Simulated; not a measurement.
# C4O4, r2SCAN0: a self-consistent calculation at fixed positions

Program: an electronic-structure code (development build), plane waves with its own PAW datasets. The cell is strained, with displaced atoms. It was generated, and needn't be a real material.

## Input

Lengths are in Å, energies in eV and positions fractional. Keys for the starting density, mixing and convergence are left out.

```yaml
crystal:
  lattice:
    - [5.63277862, 0.00643991, 0.01555177]
    - [0.00643991, 5.59627851, 0.01015926]
    - [0.01555177, 0.01015926, 5.62498854]
  atoms:
    - { symbol: C, position: [0.96161109, 0.96562276, 0.95493836] }
    - { symbol: C, position: [0.53910274, 0.04062682, 0.45996888] }
    - { symbol: C, position: [0.46574904, 0.54824834, 0.04716117] }
    - { symbol: C, position: [0.04668903, 0.45763068, 0.54510062] }
    - { symbol: O, position: [0.07069594, 0.07144214, 0.07497222] }
    - { symbol: O, position: [0.42830662, 0.9301115, 0.57125943] }
    - { symbol: O, position: [0.56226136, 0.44263762, 0.92734361] }
    - { symbol: O, position: [0.92885648, 0.56640176, 0.43673503] }
kpoints:
  mp_grid: { grid: [2, 2, 2], shift: [0, 0, 0] }
magnetization:
  spin_polarized: false
scf:
  occupations: { method: fermi_dirac }
hamiltonian:
  pseudopotentials: { kind: paw }
  xc: r2scan0
basis:
  ecutwfc: 500
```

## Result

The hybrid ran on the mesh above. Its free energy and density were then corrected to a 3×3×3 mesh, by adding the change that an r2SCAN run showed between the two meshes.

- Free energy: -3270.7407 eV per cell, -408.8426 eV per atom (its zero depends on the PAW datasets)
- Valence electrons: 40
- k-points at the start of the run: 8
- Spin: not polarised

Electrons near each atom are the smooth valence density's integral over a sphere (radii in Å: C 1.06, O 0.95). The spheres may overlap, only waves up to 11 Å⁻¹ are summed, and the values aren't ionic charges.

| Atom | Electrons |
|---|---|
| C 1 | 4.95 |
| C 2 | 5.05 |
| C 3 | 5.23 |
| C 4 | 4.98 |
| O 5 | 6.11 |
| O 6 | 6.14 |
| O 7 | 6.20 |
| O 8 | 6.12 |

Long-wave Fourier components of the smooth valence density, as its integral over the cell times exp(-iG·r), in electrons:

| h k l | d, Å | Re | Im |
|---|---|---|---|
| 1 0 0 | 5.633 | -0.20 | -0.36 |
| 0 0 1 | 5.625 | -0.25 | 0.22 |
| 0 1 0 | 5.596 | -0.16 | 0.23 |
| 1 0 1 | 3.991 | -0.19 | -4.71 |
| 1 1 0 | 3.974 | 0.06 | -5.53 |
| 0 1 1 | 3.974 | -0.25 | -4.66 |
| 1 0 -1 | 3.969 | -0.18 | 4.59 |
| 1 -1 0 | 3.966 | 0.49 | -4.19 |
| 0 1 -1 | 3.960 | 0.21 | -4.15 |
| 1 1 1 | 3.256 | 21.7 | 0.47 |
| 1 -1 1 | 3.243 | 22.2 | -0.69 |
| 1 -1 -1 | 3.239 | 22.1 | 1.63 |
| 1 1 -1 | 3.236 | 21.9 | -1.16 |
| 2 0 0 | 2.816 | 17.7 | 0.06 |

This state isn't known to be the ground state.
